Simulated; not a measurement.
# SnCu3N, B3LYP: a self-consistent calculation at fixed positions

Program: an electronic-structure code (development build), plane waves with its own PAW datasets. The cell is a known structure type with other elements put in, then strained and with its atoms displaced. It was generated, and needn't be a real material.

## Input

Lengths are in Å, energies in eV and positions fractional. Keys for the starting density, mixing and convergence are left out.

```yaml
crystal:
  lattice:
    - [3.95504, -0.020723, 0.06417]
    - [-0.020723, 3.945253, -0.096232]
    - [0.06417, -0.096232, 4.0141]
  atoms:
    - { symbol: Sn, position: [0.991695, 0.970953, 0.013163] }
    - { symbol: Cu, position: [0.997274, 0.485966, 0.501472], spin: 1.0 }
    - { symbol: Cu, position: [0.5299, 0.019782, 0.489716], spin: 1.0 }
    - { symbol: Cu, position: [0.496761, 0.482163, 0.982295], spin: 1.0 }
    - { symbol: "N", position: [0.504092, 0.510123, 0.502089] }
kpoints:
  mp_grid: { grid: [3, 3, 3], shift: [0, 0, 0] }
magnetization:
  spin_polarized: true
scf:
  occupations: { method: fermi_dirac }
hamiltonian:
  pseudopotentials: { kind: paw }
  xc: b3lyp
basis:
  ecutwfc: 420
```

## Result

The hybrid ran on the mesh above. Its free energy and density were then corrected to a 5×5×5 mesh, by adding the change that a BLYP run showed between the two meshes.

- Free energy: -26317.5488 eV per cell, -5263.5098 eV per atom (its zero depends on the PAW datasets)
- Valence electrons: 76
- k-points at the start of the run: 14
- Spin: collinear
- Total spin moment of the cell: about 0.3 μB

Electrons near each atom are the smooth valence density's integral over a sphere (radii in Å: Sn 1.40, Cu 1.40, N 1.02). The spheres may overlap, only waves up to 11 Å⁻¹ are summed, and the values aren't ionic charges. The spin moments are the program's own, from other spheres that don't overlap.

| Atom | Electrons | Spin moment, μB |
|---|---|---|
| Sn 1 | 12.33 | 0.02 |
| Cu 2 | 18.98 | 0.06 |
| Cu 3 | 19.00 | 0.07 |
| Cu 4 | 18.91 | 0.07 |
| N 5 | 4.96 | 0.08 |

Long-wave Fourier components of the smooth valence density, as its integral over the cell times exp(-iG·r), in electrons:

| h k l | d, Å | Re | Im |
|---|---|---|---|
| 0 0 1 | 4.009 | -10.3 | 0.12 |
| 1 0 0 | 3.953 | -9.94 | 3.59 |
| 0 1 0 | 3.942 | -10.3 | -3.17 |
| 0 1 -1 | 2.881 | -3.29 | 5.97 |
| 1 0 1 | 2.861 | -3.21 | -4.12 |
| 1 -1 0 | 2.804 | -3.35 | -0.24 |
| 1 1 0 | 2.778 | -2.89 | 6.20 |
| 1 0 -1 | 2.771 | -3.78 | -1.65 |
| 0 1 1 | 2.745 | -3.07 | -0.67 |
| 1 -1 1 | 2.362 | 42.1 | -2.20 |
| 1 1 -1 | 2.296 | 40.2 | -0.82 |
| 1 1 1 | 2.271 | 40.3 | 2.35 |
| 1 -1 -1 | 2.239 | 40.4 | -5.31 |
| 0 0 2 | 2.005 | 41.2 | 2.92 |

This state isn't known to be the ground state.
